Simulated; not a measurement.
# ScMnS2, a composed functional +U: a self-consistent calculation at fixed positions

Program: an electronic-structure code (development build), plane waves with its own PAW datasets. The cell is a known structure type with other elements put in, then strained and with its atoms displaced. It was generated, and needn't be a real material.

## Input

Lengths are in Å, energies in eV and positions fractional. Keys for the starting density, mixing and convergence are left out.

```yaml
crystal:
  lattice:
    - [3.49764, -0.042025, -0.032294]
    - [-1.785215, 3.164545, 0.064568]
    - [-1.819089, 1.16951, 6.538822]
  atoms:
    - { symbol: Sc, position: [0.037861, 0.037182, 0.98467] }
    - { symbol: Mn, position: [0.54034, 0.535118, 0.509463] }
    - { symbol: S, position: [0.238027, 0.793918, 0.679291] }
    - { symbol: S, position: [0.66179, 0.183333, 0.291957] }
kpoints:
  mp_grid: { grid: [6, 6, 3], shift: [0.0, 0.0, 0.0] }
magnetization:
  spin_polarized: false
scf:
  occupations: { method: fermi_dirac, width: 0.0161 }
  lower_state_search: "off"
hamiltonian:
  pseudopotentials: { kind: paw }
  xc: { exchange: { b88: 0.44, slater: 0.56 }, correlation: pbe }
  hubbard:
    projectors: all-electron-ortho-atomic
    sites: [{ species: Mn, l: d, u_eff: 6.19 }]
basis:
  ecutwfc: 420
```

## Result

- Free energy: -7704.3236 eV per cell, -1926.0809 eV per atom (its zero depends on the PAW datasets)
- Energy extrapolated to zero smearing: -7704.3234 eV per cell
- Valence electrons: 38
- k-points at the start of the run: 56
- Spin: not polarised

Electrons near each atom are the smooth valence density's integral over a sphere (radii in Å: Sc 1.40, Mn 1.40, S 1.32). The spheres may overlap, only waves up to 11 Å⁻¹ are summed, and the values aren't ionic charges.

| Atom | Electrons |
|---|---|
| Sc 1 | 9.33 |
| Mn 2 | 14.77 |
| S 3 | 5.47 |
| S 4 | 5.37 |

Eigenvalues of the Hubbard occupation matrices (for one spin):

- Mn 2 3d: 0.13 0.15 0.90 0.91 0.93

Long-wave Fourier components of the smooth valence density, as its integral over the cell times exp(-iG·r), in electrons:

| h k l | d, Å | Re | Im |
|---|---|---|---|
| 0 0 1 | 6.503 | -7.86 | 1.40 |
| 0 0 2 | 3.252 | 12.8 | -0.91 |
| 0 1 0 | 3.087 | -2.29 | 0.99 |
| 1 -1 -1 | 3.062 | -2.97 | -0.72 |
| 0 1 1 | 3.018 | 11.1 | -4.71 |
| 1 0 0 | 2.990 | -5.27 | 0.76 |
| 1 -1 0 | 2.917 | 11.6 | -1.61 |
| 1 0 -1 | 2.890 | 11.8 | -4.96 |
| 1 -1 -2 | 2.645 | 18.4 | -0.03 |
| 0 1 -1 | 2.605 | 17.6 | -3.36 |
| 1 0 1 | 2.571 | 17.6 | -2.27 |
| 0 1 2 | 2.485 | -2.36 | 3.18 |
| 1 0 -2 | 2.392 | -1.72 | -0.55 |
| 1 -1 1 | 2.385 | -2.66 | 1.72 |

This state isn't known to be the ground state.
